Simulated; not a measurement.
# Br2Ti2F12, PBE +U: a self-consistent calculation at fixed positions

Program: an electronic-structure code (development build), plane waves with its own PAW datasets. The cell is a known structure type with other elements put in, then strained and with its atoms displaced. It was generated, and needn't be a real material.

## Input

Lengths are in Å, energies in eV and positions fractional. Keys for the starting density, mixing and convergence are left out.

```yaml
crystal:
  lattice:
    - [3.772146, 5.779245, -0.042338]
    - [3.635184, -5.687577, -0.022756]
    - [0.047402, 0.009544, -5.508717]
  atoms:
    - { symbol: Br, position: [0.264737, 0.734684, 0.557175] }
    - { symbol: Br, position: [0.75172, 0.252827, 0.465783] }
    - { symbol: Ti, position: [0.51761, 0.026559, 0.001258] }
    - { symbol: Ti, position: [0.001988, 0.509419, 0.001393] }
    - { symbol: F, position: [0.421143, 0.576728, 0.855291] }
    - { symbol: F, position: [0.055839, 0.928074, 0.868087] }
    - { symbol: F, position: [0.573642, 0.441883, 0.146806] }
    - { symbol: F, position: [0.93494, 0.068578, 0.134887] }
    - { symbol: F, position: [0.684247, 0.932399, 0.762061] }
    - { symbol: F, position: [0.824918, 0.586952, 0.738516] }
    - { symbol: F, position: [0.928258, 0.697496, 0.265034] }
    - { symbol: F, position: [0.579932, 0.812375, 0.25406] }
    - { symbol: F, position: [0.313728, 0.073437, 0.243139] }
    - { symbol: F, position: [0.183047, 0.421319, 0.254858] }
    - { symbol: F, position: [0.101633, 0.326748, 0.754963] }
    - { symbol: F, position: [0.442855, 0.187056, 0.755877] }
kpoints:
  mp_grid: { grid: [3, 3, 3], shift: [0.5, 0.0, 0.0] }
magnetization:
  spin_polarized: false
scf:
  occupations: { method: fermi_dirac }
  lower_state_search: "off"
hamiltonian:
  pseudopotentials: { kind: paw }
  xc: pbe
  hubbard:
    projectors: all-electron-ortho-atomic
    sites: [{ species: Ti, l: d, u: 5.34, j: 0.84 }]
basis:
  ecutwfc: 420
```

## Result

- Free energy: -20244.3477 eV per cell, -1265.2717 eV per atom (its zero depends on the PAW datasets)
- Energy extrapolated to zero smearing: -20244.1053 eV per cell
- Valence electrons: 122
- k-points at the start of the run: 14
- Spin: not polarised

Electrons near each atom are the smooth valence density's integral over a sphere (radii in Å: Br 1.40, Ti 1.40, F 0.96). The spheres may overlap, only waves up to 11 Å⁻¹ are summed, and the values aren't ionic charges.

| Atom | Electrons |
|---|---|
| Br 1 | 5.60 |
| Br 2 | 5.64 |
| Ti 3 | 10.61 |
| Ti 4 | 10.30 |
| F 5 | 6.43 |
| F 6 | 6.42 |
| F 7 | 6.43 |
| F 8 | 6.41 |
| F 9 | 6.58 |
| F 10 | 6.55 |
| F 11 | 6.54 |
| F 12 | 6.54 |
| F 13 | 6.57 |
| F 14 | 6.55 |
| F 15 | 6.54 |
| F 16 | 6.61 |

Eigenvalues of the Hubbard occupation matrices (for one spin):

- Ti 3 3d: 0.13 0.14 0.16 0.23 0.28
- Ti 4 3d: 0.11 0.12 0.14 0.28 0.28

Long-wave Fourier components of the smooth valence density, as its integral over the cell times exp(-iG·r), in electrons:

| h k l | d, Å | Re | Im |
|---|---|---|---|
| 1 0 0 | 6.290 | -0.11 | 0.80 |
| 0 1 0 | 6.152 | -0.47 | 0.21 |
| 1 -1 0 | 5.732 | -8.70 | 0.64 |
| 0 0 1 | 5.508 | 25.6 | 0.35 |
| 1 0 1 | 4.178 | -0.38 | -0.60 |
| 0 1 1 | 4.130 | 3.24 | -1.81 |
| 1 0 -1 | 4.111 | 0.96 | 0.79 |
| 0 1 -1 | 4.078 | 1.27 | -0.79 |
| 1 -1 1 | 3.978 | -0.03 | -2.17 |
| 1 -1 -1 | 3.966 | 2.22 | 1.60 |
| 1 1 0 | 3.702 | -22.0 | 5.50 |
| 2 -1 0 | 3.430 | 4.95 | -1.43 |
| 1 -2 0 | 3.363 | 0.37 | -2.76 |
| 2 0 0 | 3.145 | 20.6 | -2.34 |

This state isn't known to be the ground state.
